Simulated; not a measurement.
# ReO6Ba2Hf, a composed functional: a self-consistent calculation at fixed positions

Program: an electronic-structure code (development build), plane waves with its own PAW datasets. The cell is a known structure type with other elements put in, then strained and with its atoms displaced. It was generated, and needn't be a real material.

## Input

Lengths are in Å, energies in eV and positions fractional. Keys for the starting density, mixing and convergence are left out.

```yaml
crystal:
  lattice:
    - [-0.07905, 4.103969, 4.021163]
    - [3.81534, -0.131931, 4.074044]
    - [3.815999, 4.157509, -0.13259]
  atoms:
    - { symbol: Re, position: [0.98737, 0.01143, 0.01298] }
    - { symbol: O, position: [0.766093, 0.225856, 0.236036] }
    - { symbol: O, position: [0.23593, 0.752456, 0.244346] }
    - { symbol: O, position: [0.223374, 0.766972, 0.782799] }
    - { symbol: O, position: [0.768214, 0.221258, 0.760409] }
    - { symbol: O, position: [0.223615, 0.22797, 0.756324] }
    - { symbol: O, position: [0.73918, 0.770694, 0.248202] }
    - { symbol: Ba, position: [0.228472, 0.282087, 0.244865] }
    - { symbol: Ba, position: [0.757479, 0.750441, 0.740959] }
    - { symbol: Hf, position: [0.513663, 0.506812, 0.493225] }
kpoints:
  mp_grid: { grid: [4, 4, 4], shift: [0.0, 0.5, 0.5] }
magnetization:
  spin_polarized: false
scf:
  occupations: { method: fermi_dirac }
  lower_state_search: "off"
hamiltonian:
  pseudopotentials: { kind: paw }
  xc: { exchange: b88, correlation: pbe }
basis:
  ecutwfc: 420
```

## Result

- Free energy: -42030.0464 eV per cell, -4203.0046 eV per atom (its zero depends on the PAW datasets)
- Energy extrapolated to zero smearing: -42029.9804 eV per cell
- Valence electrons: 97
- k-points at the start of the run: 32
- Spin: not polarised

Electrons near each atom are the smooth valence density's integral over a sphere (radii in Å: Re 1.40, O 0.95, Ba 1.40, Hf 1.40). The spheres may overlap, only waves up to 11 Å⁻¹ are summed, and the values aren't ionic charges.

| Atom | Electrons |
|---|---|
| Re 1 | 15.41 |
| O 2 | 6.00 |
| O 3 | 5.73 |
| O 4 | 5.85 |
| O 5 | 5.74 |
| O 6 | 5.77 |
| O 7 | 5.78 |
| Ba 8 | 7.47 |
| Ba 9 | 7.46 |
| Hf 10 | 24.34 |

Long-wave Fourier components of the smooth valence density, as its integral over the cell times exp(-iG·r), in electrons:

| h k l | d, Å | Re | Im |
|---|---|---|---|
| 0 0 1 | 4.739 | -7.96 | -1.90 |
| 0 1 0 | 4.737 | -7.53 | 0.41 |
| 1 0 0 | 4.669 | -5.94 | 2.79 |
| 1 1 1 | 4.544 | -6.08 | 1.25 |
| 1 0 1 | 4.193 | 30.6 | -0.82 |
| 1 1 0 | 4.110 | 30.5 | -1.86 |
| 0 1 1 | 3.854 | 30.5 | -0.02 |
| 0 1 -1 | 3.003 | 23.4 | -2.73 |
| 2 1 1 | 2.871 | 22.3 | -4.68 |
| 1 -1 0 | 2.866 | 22.3 | 3.06 |
| 1 0 -1 | 2.841 | 22.1 | -2.82 |
| 1 1 2 | 2.809 | 21.8 | -0.74 |
| 1 2 1 | 2.783 | 21.6 | -3.80 |
| 1 -1 1 | 2.544 | -8.05 | 0.89 |

This state isn't known to be the ground state.
